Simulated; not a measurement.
# Ag2I2, r2SCAN: a self-consistent calculation at fixed positions

Program: an electronic-structure code (development build), plane waves with its own PAW datasets. The cell is strained, with displaced atoms. It was generated, and needn't be a real material.

## Input

Lengths are in Å, energies in eV and positions fractional. Keys for the starting density, mixing and convergence are left out.

```yaml
crystal:
  lattice:
    - [4.651684, 0.097815, 0.070852]
    - [-2.241131, 3.814885, -0.254395]
    - [0.115931, -0.413713, 7.602079]
  atoms:
    - { symbol: Ag, position: [0.329444, 0.683979, 0.004105] }
    - { symbol: Ag, position: [0.675243, 0.324051, 0.502299] }
    - { symbol: I, position: [0.316024, 0.655745, 0.368016] }
    - { symbol: I, position: [0.687812, 0.349689, 0.873131] }
kpoints:
  mp_grid: { grid: [5, 5, 3], shift: [0.0, 0.0, 0.0] }
magnetization:
  spin_polarized: false
scf:
  occupations: { method: fermi_dirac }
  lower_state_search: "off"
hamiltonian:
  pseudopotentials: { kind: paw }
  xc: r2scan
basis:
  ecutwfc: 500
```

## Result

- Free energy: -30265.0647 eV per cell, -7566.2662 eV per atom (its zero depends on the PAW datasets)
- Energy extrapolated to zero smearing: -30265.0647 eV per cell
- Valence electrons: 72
- k-points at the start of the run: 38
- Spin: not polarised

Electrons near each atom are the smooth valence density's integral over a sphere (radii in Å: Ag 1.40, I 1.40). The spheres may overlap, only waves up to 11 Å⁻¹ are summed, and the values aren't ionic charges.

| Atom | Electrons |
|---|---|
| Ag 1 | 18.01 |
| Ag 2 | 18.01 |
| I 3 | 15.16 |
| I 4 | 15.15 |

Long-wave Fourier components of the smooth valence density, as the integral over the cell of the density times exp(-iG·r), in electrons:

| h k l | d, Å | Re | Im |
|---|---|---|---|
| 0 0 1 | 7.563 | 0.36 | -0.54 |
| 1 0 0 | 4.059 | -23.8 | 0.32 |
| 1 -1 0 | 3.899 | -30.7 | -0.25 |
| 0 1 0 | 3.843 | -26.3 | 0.55 |
| 0 0 2 | 3.782 | 27.7 | 22.8 |
| 1 0 -1 | 3.621 | 15.8 | -10.8 |
| 1 -1 1 | 3.592 | 14.4 | 9.36 |
| 0 1 -1 | 3.592 | -14.1 | 12.5 |
| 1 0 1 | 3.534 | -16.1 | -9.94 |
| 1 -1 -1 | 3.351 | -14.3 | 8.57 |
| 0 1 1 | 3.281 | 13.7 | 12.1 |
| 0 1 -2 | 2.860 | -9.89 | 10.4 |
| 1 -1 2 | 2.838 | -13.8 | -10.2 |
| 1 0 -2 | 2.808 | -10.4 | 7.71 |

This state isn't known to be the ground state.
